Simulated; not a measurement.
# V2Cl2O2, PBE +U: a self-consistent calculation at fixed positions

Program: an electronic-structure code (development build), plane waves with its own PAW datasets. The cell is strained, with displaced atoms. It was generated, and needn't be a real material.

## Input

Lengths are in Å, energies in eV and positions fractional. Keys for the starting density, mixing and convergence are left out.

```yaml
crystal:
  lattice:
    - [3.771875, -0.055516, 0.011848]
    - [-0.048466, 3.300938, -0.023814]
    - [0.024792, -0.057082, 8.012276]
  atoms:
    - { symbol: V, position: [0.026103, 0.479448, 0.126371] }
    - { symbol: V, position: [0.487294, 0.980292, 0.894362] }
    - { symbol: Cl, position: [0.9803, 0.047292, 0.32737] }
    - { symbol: Cl, position: [0.471966, 0.511051, 0.688614] }
    - { symbol: O, position: [0.989099, 0.008111, 0.937091] }
    - { symbol: O, position: [0.526161, 0.475255, 0.055372] }
kpoints:
  mp_grid: { grid: [5, 6, 3], shift: [0.5, 0.0, 0.5] }
magnetization:
  spin_polarized: true
scf:
  occupations: { method: gaussian, width: 0.0276 }
hamiltonian:
  pseudopotentials: { kind: paw }
  xc: pbe
  hubbard:
    projectors: all-electron-ortho-atomic
    sites: [{ species: V, l: d, u_eff: 2.37 }]
basis:
  ecutwfc: 420
```

## Result

- Free energy: -9120.9799 eV per cell, -1520.1633 eV per atom (its zero depends on the PAW datasets)
- Energy extrapolated to zero smearing: -9120.9799 eV per cell
- Valence electrons: 52
- k-points at the start of the run: 46
- Spin: collinear
- Total spin moment of the cell: about 4.0 μB

Electrons near each atom are the smooth valence density's integral over a sphere (radii in Å: V 1.40, Cl 1.28, O 0.95). The spheres may overlap, only waves up to 11 Å⁻¹ are summed, and the values aren't ionic charges. The spin moments are the program's own, from other spheres that don't overlap.

| Atom | Electrons | Spin moment, μB |
|---|---|---|
| V 1 | 12.52 | 1.55 |
| V 2 | 12.75 | 1.45 |
| Cl 3 | 6.33 | -0.01 |
| Cl 4 | 6.31 | -0.01 |
| O 5 | 5.76 | 0.00 |
| O 6 | 5.78 | -0.01 |

Long-wave Fourier components of the smooth valence density, as its integral over the cell times exp(-iG·r), in electrons:

| h k l | d, Å | Re | Im |
|---|---|---|---|
| 0 0 1 | 8.011 | 23.2 | -0.58 |
| 0 0 2 | 4.006 | 3.61 | 0.66 |
| 1 0 0 | 3.771 | 0.00 | -1.36 |
| 1 0 1 | 3.419 | -0.57 | -16.2 |
| 1 0 -1 | 3.404 | -1.89 | 15.1 |
| 0 1 0 | 3.300 | -0.12 | -1.93 |
| 0 1 -1 | 3.066 | 3.19 | -8.23 |
| 0 1 1 | 3.036 | -2.28 | 7.36 |
| 1 0 2 | 2.754 | -2.90 | -4.20 |
| 1 0 -2 | 2.737 | -0.74 | 5.76 |
| 0 0 3 | 2.671 | 0.54 | 1.14 |
| 0 1 -2 | 2.565 | 3.38 | -23.7 |
| 0 1 2 | 2.529 | 0.83 | 23.2 |
| 1 -1 0 | 2.520 | -1.53 | 3.36 |

This state isn't known to be the ground state.
